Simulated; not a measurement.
# Zr4Mn8, PBE +U: a self-consistent calculation at fixed positions

Program: an electronic-structure code (development build), plane waves with its own PAW datasets. The cell is a slab in vacuum. It was generated, and needn't be a real material.

## Input

Lengths are in Å, energies in eV and positions fractional. Keys for the starting density, mixing and convergence are left out.

```yaml
crystal:
  lattice:
    - [4.794331, 0.0, 0.0]
    - [0.01044, 7.906462, 0.0]
    - [0.0, 0.0, 16.939481]
  atoms:
    - { symbol: Zr, position: [0.23054, 0.054292, 0.204143] }
    - { symbol: Zr, position: [0.228365, 0.582001, 0.04409] }
    - { symbol: Zr, position: [0.239099, 0.451414, 0.201847] }
    - { symbol: Zr, position: [0.276783, 0.935928, 0.045432] }
    - { symbol: Mn, position: [0.489749, 0.249556, 0.08632] }
    - { symbol: Mn, position: [0.508209, 0.760106, 0.166358] }
    - { symbol: Mn, position: [0.740247, 0.262882, 0.200398] }
    - { symbol: Mn, position: [0.986749, 0.750445, 0.166252] }
    - { symbol: Mn, position: [0.99347, 0.249095, 0.085528] }
    - { symbol: Mn, position: [0.734858, 0.752082, 0.038959] }
    - { symbol: Mn, position: [0.73796, 0.012301, 0.124661] }
    - { symbol: Mn, position: [0.739564, 0.514489, 0.123433] }
kpoints:
  mp_grid: { grid: [4, 3, 1], shift: [0.5, 0.5, 0.0] }
magnetization:
  spin_polarized: false
scf:
  occupations: { method: fermi_dirac, width: 0.1349 }
  lower_state_search: "off"
hamiltonian:
  pseudopotentials: { kind: paw }
  xc: pbe
  hubbard:
    projectors: all-electron-ortho-atomic
    sites: [{ species: Mn, l: d, u_eff: 3.63 }]
basis:
  ecutwfc: 420
```

## Result

- Free energy: -47882.9001 eV per cell, -3990.2417 eV per atom (its zero depends on the PAW datasets)
- Energy extrapolated to zero smearing: -47882.4506 eV per cell
- Valence electrons: 168
- k-points at the start of the run: 6
- Spin: not polarised

Electrons near each atom are the smooth valence density's integral over a sphere (radii in Å: Zr 1.40, Mn 1.40). The spheres may overlap, only waves up to 11 Å⁻¹ are summed, and the values aren't ionic charges.

| Atom | Electrons |
|---|---|
| Zr 1 | 10.15 |
| Zr 2 | 10.19 |
| Zr 3 | 10.16 |
| Zr 4 | 10.24 |
| Mn 5 | 15.01 |
| Mn 6 | 15.02 |
| Mn 7 | 14.89 |
| Mn 8 | 14.99 |
| Mn 9 | 14.96 |
| Mn 10 | 14.77 |
| Mn 11 | 15.17 |
| Mn 12 | 15.14 |

Eigenvalues of the Hubbard occupation matrices (for one spin):

- Mn 5 3d: 0.44 0.53 0.60 0.69 0.75
- Mn 6 3d: 0.40 0.46 0.67 0.69 0.78
- Mn 7 3d: 0.24 0.28 0.80 0.81 0.84
- Mn 8 3d: 0.38 0.43 0.67 0.74 0.78
- Mn 9 3d: 0.46 0.49 0.60 0.72 0.73
- Mn 10 3d: 0.18 0.39 0.71 0.83 0.86
- Mn 11 3d: 0.36 0.42 0.67 0.75 0.82
- Mn 12 3d: 0.38 0.40 0.67 0.74 0.82

Long-wave Fourier components of the smooth valence density, as its integral over the cell times exp(-iG·r), in electrons:

| h k l | d, Å | Re | Im |
|---|---|---|---|
| 0 0 1 | 16.939 | 109 | -108 |
| 0 0 2 | 8.470 | 0.98 | -117 |
| 0 1 0 | 7.907 | 0.49 | 2.92 |
| 0 1 1 | 7.165 | -2.97 | 6.24 |
| 0 1 -1 | 7.165 | 4.25 | 6.35 |
| 0 1 2 | 5.780 | 0.14 | 8.47 |
| 0 1 -2 | 5.780 | 1.30 | 9.41 |
| 0 0 3 | 5.646 | -50.1 | -49.8 |
| 1 0 0 | 4.794 | -2.50 | 18.1 |
| 1 0 1 | 4.613 | 10.7 | 14.3 |
| 1 0 -1 | 4.613 | -15.7 | 12.6 |
| 0 1 3 | 4.595 | 0.47 | 3.84 |
| 0 1 -3 | 4.595 | 0.12 | 5.67 |
| 0 0 4 | 4.235 | -27.6 | 1.98 |

This state isn't known to be the ground state.
